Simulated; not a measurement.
# Ba2Bi, PBE: a self-consistent calculation at fixed positions

Program: an electronic-structure code (development build), plane waves with its own PAW datasets. The cell is a known structure type with other elements put in, then strained and with its atoms displaced. It was generated, and needn't be a real material.

## Input

Lengths are in Å, energies in eV and positions fractional. Keys for the starting density, mixing and convergence are left out.

```yaml
crystal:
  lattice:
    - [0.012189, 4.192495, -0.07031]
    - [4.0588, 0.012189, -0.011192]
    - [2.055733, 2.229486, -7.746127]
  atoms:
    - { symbol: Ba, position: [0.390733, 0.356956, 0.327823] }
    - { symbol: Ba, position: [0.729301, 0.581382, 0.759611] }
    - { symbol: Bi, position: [0.988674, 0.056314, 0.946791] }
kpoints:
  mp_grid: { grid: [5, 5, 3], shift: [0.0, 0.5, 0.5] }
magnetization:
  spin_polarized: false
scf:
  occupations: { method: fermi_dirac }
  lower_state_search: "off"
hamiltonian:
  pseudopotentials: { kind: paw }
  xc: pbe
basis:
  ecutwfc: 420
```

## Result

- Free energy: -24295.4580 eV per cell, -8098.4860 eV per atom (its zero depends on the PAW datasets)
- Energy extrapolated to zero smearing: -24295.3946 eV per cell
- Valence electrons: 35
- k-points at the start of the run: 38
- Spin: not polarised

Electrons near each atom are the smooth valence density's integral over a sphere (radii in Å: Ba 1.40, Bi 1.40). The spheres may overlap, only waves up to 11 Å⁻¹ are summed, and the values aren't ionic charges.

| Atom | Electrons |
|---|---|
| Ba 1 | 7.33 |
| Ba 2 | 7.55 |
| Bi 3 | 13.05 |

Long-wave Fourier components of the smooth valence density, as its integral over the cell times exp(-iG·r), in electrons:

| h k l | d, Å | Re | Im |
|---|---|---|---|
| 0 0 1 | 7.702 | 9.47 | 5.45 |
| 1 0 1 | 4.078 | 3.28 | 8.82 |
| 1 0 0 | 4.010 | 5.66 | 2.75 |
| 0 1 1 | 3.930 | 5.40 | 0.04 |
| 0 1 0 | 3.920 | 2.02 | -4.87 |
| 0 0 2 | 3.851 | 0.12 | 10.9 |
| 1 0 2 | 3.301 | 10.3 | 0.80 |
| 1 0 -1 | 3.195 | 15.4 | -2.93 |
| 0 1 2 | 3.192 | 14.8 | 0.07 |
| 0 1 -1 | 3.176 | 11.7 | -2.67 |
| 1 1 1 | 2.924 | 13.5 | -2.50 |
| 1 -1 0 | 2.907 | 12.0 | -0.07 |
| 1 1 2 | 2.758 | 5.50 | 3.60 |
| 1 -1 1 | 2.737 | 5.49 | 4.31 |

This state isn't known to be the ground state.
